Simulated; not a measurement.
# F3KMn, revPBE with spin-orbit coupling: a self-consistent calculation at fixed positions

Program: an electronic-structure code (development build), plane waves with its own PAW datasets. The cell is strained, with displaced atoms. It was generated, and needn't be a real material.

## Input

Lengths are in Å, energies in eV and positions fractional. Keys for the starting density, mixing and convergence are left out.

```yaml
crystal:
  lattice:
    - [4.173794, -0.072656, -0.050542]
    - [-0.072656, 4.241615, -0.051489]
    - [-0.050542, -0.051489, 4.080304]
  atoms:
    - { symbol: F, position: [0.528586, 0.021853, 0.026795] }
    - { symbol: F, position: [0.01443, 0.502584, 0.980774] }
    - { symbol: F, position: [0.980124, 0.010769, 0.570434] }
    - { symbol: K, position: [0.547901, 0.512353, 0.574083] }
    - { symbol: Mn, position: [0.002172, 0.035501, 0.965015], spin: 4.5, spin_axis: [0.07243, 0.456, 0.88703] }
kpoints:
  mp_grid: { grid: [4, 4, 5], shift: [0.5, 0.5, 0.0] }
magnetization:
  noncollinear: true
  spin_orbit: true
scf:
  occupations: { method: cold, width: 0.0196 }
hamiltonian:
  pseudopotentials: { kind: paw_fr }
  xc: revpbe
basis:
  ecutwfc: 420
```

## Result

- Free energy: -7875.3070 eV per cell, -1575.0614 eV per atom (its zero depends on the PAW datasets)
- Energy extrapolated to zero smearing: -7875.3070 eV per cell
- Valence electrons: 45
- k-points at the start of the run: 80
- Spin: spinor wavefunctions
- Total spin moment of the cell: about (0.4, 2.3, 4.4) μB

Electrons near each atom are the smooth valence density's integral over a sphere (radii in Å: F 0.96, K 1.40, Mn 1.40). The spheres may overlap, only waves up to 11 Å⁻¹ are summed, and the values aren't ionic charges. The spin moments are the program's own, under a smooth weight round each atom that overlaps its neighbours', so an atom can show some of a neighbour's spin and they needn't add up to the total.

| Atom | Electrons | Spin moment (x, y, z), μB |
|---|---|---|
| F 1 | 6.74 | 0.03, 0.16, 0.31 |
| F 2 | 6.75 | 0.03, 0.16, 0.30 |
| F 3 | 6.92 | 0.06, 0.36, 0.70 |
| K 4 | 7.86 | 0.00, 0.00, 0.01 |
| Mn 5 | 15.49 | 0.30, 1.91, 3.71 |

Long-wave Fourier components of the smooth valence density, as its integral over the cell times exp(-iG·r), in electrons:

| h k l | d, Å | Re | Im |
|---|---|---|---|
| 0 1 0 | 4.239 | 11.6 | -3.35 |
| 1 0 0 | 4.171 | 12.2 | 3.08 |
| 0 0 1 | 4.078 | 12.7 | 7.81 |
| 1 -1 0 | 3.026 | 9.49 | 2.75 |
| 0 1 -1 | 2.977 | 8.89 | -3.61 |
| 1 0 -1 | 2.953 | 10.2 | -5.61 |
| 1 1 0 | 2.922 | 9.33 | -1.62 |
| 0 1 1 | 2.902 | 9.41 | -2.12 |
| 1 0 1 | 2.880 | 8.61 | 2.40 |
| 1 -1 -1 | 2.430 | -8.26 | -3.60 |
| 1 -1 1 | 2.430 | -9.09 | 8.31 |
| 1 1 -1 | 2.416 | -9.53 | -4.84 |
| 1 1 1 | 2.337 | -6.88 | 6.56 |
| 0 2 0 | 2.119 | 23.1 | -5.87 |

This state isn't known to be the ground state.
